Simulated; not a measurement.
# VYb, a composed functional: a self-consistent calculation at fixed positions

Program: an electronic-structure code (development build), plane waves with its own PAW datasets. The cell is a known structure type with other elements put in, then strained and with its atoms displaced. It was generated, and needn't be a real material.

## Input

Lengths are in Å, energies in eV and positions fractional. Keys for the starting density, mixing and convergence are left out.

```yaml
crystal:
  lattice:
    - [3.195919, -0.025043, 0.012041]
    - [-0.025043, 3.296095, 0.056074]
    - [0.012041, 0.056074, 3.154755]
  atoms:
    - { symbol: V, position: [0.044988, 0.977932, 0.010099], spin: 2.0 }
    - { symbol: Yb, position: [0.536239, 0.495629, 0.494829], spin: 1.0 }
kpoints:
  mp_grid: { grid: [6, 6, 6], shift: [0, 0, 0] }
magnetization:
  spin_polarized: true
scf:
  occupations: { method: fermi_dirac }
hamiltonian:
  pseudopotentials: { kind: paw }
  xc:
    exchange: pbe
    correlation: pbe
    exx: { coeff: 0.17, omega: 0.258 }
basis:
  ecutwfc: 420
```

## Result

- Free energy: -16703.1980 eV per cell, -8351.5990 eV per atom (its zero depends on the PAW datasets)
- Energy extrapolated to zero smearing: -16703.1567 eV per cell
- Valence electrons: 37
- k-points at the start of the run: 112
- Spin: collinear
- Total spin moment of the cell: about 2.9 μB

Electrons near each atom are the smooth valence density's integral over a sphere (radii in Å: V 1.40, Yb 1.40). The spheres may overlap, only waves up to 11 Å⁻¹ are summed, and the values aren't ionic charges. The spin moments are the program's own, from other spheres that don't overlap.

| Atom | Electrons | Spin moment, μB |
|---|---|---|
| V 1 | 12.36 | 2.17 |
| Yb 2 | 22.62 | 0.18 |

Long-wave Fourier components of the smooth valence density, as its integral over the cell times exp(-iG·r), in electrons:

| h k l | d, Å | Re | Im |
|---|---|---|---|
| 0 1 0 | 3.294 | -8.54 | 0.76 |
| 1 0 0 | 3.196 | -8.25 | 1.42 |
| 0 0 1 | 3.153 | -8.30 | -1.10 |
| 0 1 1 | 2.319 | 20.3 | 1.32 |
| 1 -1 0 | 2.312 | 19.3 | -6.17 |
| 1 1 0 | 2.276 | 19.7 | -3.62 |
| 1 0 1 | 2.253 | 19.2 | -4.80 |
| 0 1 -1 | 2.239 | 19.6 | 1.23 |
| 1 0 -1 | 2.236 | 19.1 | -4.82 |
| 1 -1 -1 | 1.881 | -5.66 | 1.28 |
| 1 1 1 | 1.872 | -5.71 | 0.75 |
| 1 -1 1 | 1.848 | -6.01 | -0.02 |
| 1 1 -1 | 1.820 | -5.30 | 2.05 |
| 0 2 0 | 1.647 | 13.5 | 1.71 |

A later search on this cell and these settings reached a state 76 meV per atom lower, so the state above isn't the ground state.
